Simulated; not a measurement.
# S4GeHgCu2, PBE +U with spin-orbit coupling: a self-consistent calculation at fixed positions

Program: an electronic-structure code (development build), plane waves with its own PAW datasets. The cell is strained, with displaced atoms. It was generated, and needn't be a real material.

## Input

Lengths are in Å, energies in eV and positions fractional. Keys for the starting density, mixing and convergence are left out.

```yaml
crystal:
  lattice:
    - [0.034367, 5.55812, -0.032521]
    - [5.515023, 0.034367, -0.00719]
    - [2.781602, 2.827483, -5.323623]
  atoms:
    - { symbol: S, position: [0.401484, 0.390377, 0.745602] }
    - { symbol: S, position: [0.60057, 0.130752, 0.266737] }
    - { symbol: S, position: [0.86807, 0.853487, 0.742969] }
    - { symbol: S, position: [0.148797, 0.593096, 0.274958] }
    - { symbol: Ge, position: [0.491567, 0.511624, 0.001649] }
    - { symbol: Hg, position: [0.000617, 0.985516, 0.985146] }
    - { symbol: Cu, position: [0.747555, 0.265306, 0.484116], spin: 1, spin_axis: [0.419, 0.42591, -0.8019] }
    - { symbol: Cu, position: [0.222174, 0.755449, 0.515411], spin: 1, spin_axis: [0.419, 0.42591, -0.8019] }
kpoints:
  mp_grid: { grid: [4, 4, 4], shift: [0.5, 0.0, 0.0] }
magnetization:
  noncollinear: true
  spin_orbit: true
scf:
  occupations: { method: gaussian, width: 0.0162 }
hamiltonian:
  pseudopotentials: { kind: paw_fr }
  xc: pbe
  hubbard:
    projectors: all-electron-ortho-atomic
    sites: [{ species: Cu, l: d, u_eff: 6.13 }]
basis:
  ecutwfc: 420
```

## Result

- Free energy: -35009.5649 eV per cell, -4376.1956 eV per atom (its zero depends on the PAW datasets)
- Energy extrapolated to zero smearing: -35009.5649 eV per cell
- Valence electrons: 96
- k-points at the start of the run: 64
- Spin: spinor wavefunctions, with every site's spin moment under 0.01 μB

Electrons near each atom are the smooth valence density's integral over a sphere (radii in Å: S 1.32, Ge 1.40, Hg 1.40, Cu 1.40). The spheres may overlap, only waves up to 11 Å⁻¹ are summed, and the values aren't ionic charges.

| Atom | Electrons |
|---|---|
| S 1 | 5.38 |
| S 2 | 5.37 |
| S 3 | 5.55 |
| S 4 | 5.46 |
| Ge 5 | 13.20 |
| Hg 6 | 18.65 |
| Cu 7 | 18.69 |
| Cu 8 | 18.83 |

Eigenvalues of the Hubbard occupation matrices (spin and orbital together):

- Cu 7 3d: 0.98 0.98 0.99 0.99 0.99 0.99 0.99 0.99 0.99 0.99
- Cu 8 3d: 0.98 0.98 0.98 0.98 0.99 0.99 0.99 0.99 0.99 0.99

Long-wave Fourier components of the smooth valence density, as its integral over the cell times exp(-iG·r), in electrons:

| h k l | d, Å | Re | Im |
|---|---|---|---|
| 0 0 1 | 5.303 | -7.09 | 1.44 |
| 1 0 1 | 4.947 | 3.64 | 1.59 |
| 1 0 0 | 4.899 | 5.85 | -0.67 |
| 0 1 1 | 4.898 | 0.90 | 3.90 |
| 0 1 0 | 4.888 | 2.20 | 2.28 |
| 1 1 1 | 3.939 | -6.62 | 1.04 |
| 1 -1 0 | 3.890 | -6.06 | -5.21 |
| 1 1 2 | 3.178 | 51.4 | -7.11 |
| 1 1 0 | 3.147 | 52.1 | 12.9 |
| 1 -1 1 | 3.147 | 53.4 | 16.8 |
| 1 -1 -1 | 3.127 | 51.0 | -7.39 |
| 1 0 2 | 2.999 | 0.70 | 1.72 |
| 0 1 2 | 2.980 | 8.15 | 3.75 |
| 0 1 -1 | 2.973 | 7.69 | 0.31 |

This state isn't known to be the ground state.
